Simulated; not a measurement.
# CoBaO3, a composed functional: a self-consistent calculation at fixed positions

Program: an electronic-structure code (development build), plane waves with its own PAW datasets. The cell is a known structure type with other elements put in, at an estimated volume. It was generated, and needn't be a real material.

## Input

Lengths are in Å, energies in eV and positions fractional. Keys for the starting density, mixing and convergence are left out.

```yaml
crystal:
  lattice:
    - [4.103957, 0.0, 0.0]
    - [0.0, 4.103957, 0.0]
    - [0.0, 0.0, 4.103957]
  atoms:
    - { symbol: Co, position: [0.0, 0.0, 0.0], spin: 3.0 }
    - { symbol: Ba, position: [0.5, 0.5, 0.5], spin: 0.0 }
    - { symbol: O, position: [0.5, 0.0, 0.0], spin: 0.0 }
    - { symbol: O, position: [0.0, 0.5, 0.0], spin: 0.0 }
    - { symbol: O, position: [0.0, 0.0, 0.5], spin: 0.0 }
kpoints:
  mp_grid: { grid: [5, 5, 5], shift: [0, 0, 0] }
magnetization:
  spin_polarized: true
scf:
  occupations: { method: cold, width: 0.013 }
hamiltonian:
  pseudopotentials: { kind: paw }
  xc:
    exchange: hjs_pbesol
    correlation: pbesol
    exx: { coeff: 0.162, omega: 0.179 }
basis:
  ecutwfc: 420
```

## Result

- Free energy: -12664.4960 eV per cell, -2532.8992 eV per atom (its zero depends on the PAW datasets)
- Energy extrapolated to zero smearing: -12664.4960 eV per cell
- Valence electrons: 45
- k-points at the start of the run: 10
- Spin: collinear
- Total spin moment of the cell: about 4.2 μB

Electrons near each atom are the smooth valence density's integral over a sphere (radii in Å: Co 1.39, Ba 1.40, O 0.95). The spheres may overlap, only waves up to 11 Å⁻¹ are summed, and the values aren't ionic charges. The spin moments are the program's own, from other spheres that don't overlap.

| Atom | Electrons | Spin moment, μB |
|---|---|---|
| Co 1 | 16.54 | 2.86 |
| Ba 2 | 7.34 | 0.00 |
| O 3 | 5.54 | 0.37 |
| O 4 | 5.53 | 0.40 |
| O 5 | 5.54 | 0.37 |

Long-wave Fourier components of the smooth valence density, as the integral over the cell of the density times exp(-iG·r), in electrons:

| h k l | d, Å | Re | Im |
|---|---|---|---|
| 0 0 1 | 4.104 | 13.7 | 0.00 |
| 0 1 0 | 4.104 | 13.7 | 0.00 |
| 1 0 0 | 4.104 | 13.7 | 0.00 |
| 0 1 1 | 2.902 | 10.9 | 0.00 |
| 0 1 -1 | 2.902 | 10.9 | 0.00 |
| 1 0 1 | 2.902 | 10.9 | 0.00 |
| 1 0 -1 | 2.902 | 10.8 | 0.00 |
| 1 1 0 | 2.902 | 10.9 | 0.00 |
| 1 -1 0 | 2.902 | 10.9 | 0.00 |
| 1 1 1 | 2.369 | -2.16 | 0.00 |
| 1 1 -1 | 2.369 | -2.25 | 0.00 |
| 1 -1 1 | 2.369 | -2.16 | 0.00 |
| 1 -1 -1 | 2.369 | -2.25 | 0.00 |
| 0 0 2 | 2.052 | 20.0 | 0.00 |

This state isn't known to be the ground state. A hybrid can settle in a wrong state on a partly filled d or f shell, so these values are doubtful.
